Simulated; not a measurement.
# Fe2IrGe2, r2SCAN +U: a self-consistent calculation at fixed positions

Program: an electronic-structure code (development build), plane waves with its own PAW datasets. The cell is a known structure type with other elements put in, at an estimated volume. It was generated, and needn't be a real material.

## Input

Lengths are in Å, energies in eV and positions fractional. Keys for the starting density, mixing and convergence are left out.

```yaml
crystal:
  lattice:
    - [0.0, 3.720104, 0.0]
    - [3.720104, 0.0, 0.0]
    - [1.860052, 1.860052, -5.012069]
  atoms:
    - { symbol: Fe, position: [0.75, 0.25, 0.5] }
    - { symbol: Fe, position: [0.25, 0.75, 0.5] }
    - { symbol: Ir, position: [0.0, 0.0, 0.0] }
    - { symbol: Ge, position: [0.375, 0.375, 0.25] }
    - { symbol: Ge, position: [0.625, 0.625, 0.75] }
kpoints:
  mp_grid: { grid: [5, 5, 4], shift: [0.5, 0.5, 0.0] }
magnetization:
  spin_polarized: false
scf:
  occupations: { method: fermi_dirac }
  lower_state_search: "off"
hamiltonian:
  pseudopotentials: { kind: paw }
  xc: r2scan
  hubbard:
    projectors: all-electron-ortho-atomic
    sites: [{ species: Fe, l: d, u: 6.34, j: 0.55 }]
basis:
  ecutwfc: 500
```

## Result

- Free energy: -29511.6434 eV per cell, -5902.3287 eV per atom (its zero depends on the PAW datasets)
- Energy extrapolated to zero smearing: -29511.5696 eV per cell
- Valence electrons: 77
- k-points at the start of the run: 33
- Spin: not polarised

Electrons near each atom are the smooth valence density's integral over a sphere (radii in Å: Fe 1.40, Ir 1.40, Ge 1.40). The spheres may overlap, only waves up to 11 Å⁻¹ are summed, and the values aren't ionic charges.

| Atom | Electrons |
|---|---|
| Fe 1 | 16.36 |
| Fe 2 | 16.36 |
| Ir 3 | 15.64 |
| Ge 4 | 13.66 |
| Ge 5 | 13.66 |

Eigenvalues of the Hubbard occupation matrices (for one spin):

- Fe 1 3d: 0.51 0.51 0.69 0.90 0.94
- Fe 2 3d: 0.51 0.51 0.69 0.90 0.94

Long-wave Fourier components of the smooth valence density, as its integral over the cell times exp(-iG·r), in electrons:

| h k l | d, Å | Re | Im |
|---|---|---|---|
| 0 0 1 | 5.012 | -14.3 | 0.00 |
| 0 1 0 | 3.488 | -3.40 | 0.00 |
| 0 1 1 | 3.488 | -3.41 | 0.00 |
| 1 0 0 | 3.488 | -3.40 | 0.00 |
| 1 0 1 | 3.488 | -3.41 | 0.00 |
| 1 1 1 | 2.631 | 5.25 | 0.00 |
| 1 -1 0 | 2.631 | 5.25 | 0.00 |
| 0 0 2 | 2.506 | 11.4 | 0.00 |
| 0 1 2 | 2.486 | 20.3 | 0.00 |
| 0 1 -1 | 2.486 | 20.3 | 0.00 |
| 1 0 2 | 2.486 | 20.3 | 0.00 |
| 1 0 -1 | 2.486 | 20.3 | 0.00 |
| 1 1 0 | 2.329 | 26.6 | 0.00 |
| 1 1 2 | 2.329 | 26.6 | 0.00 |

A later search on this cell and these settings reached a state 126 meV per atom lower, so the state above isn't the ground state.
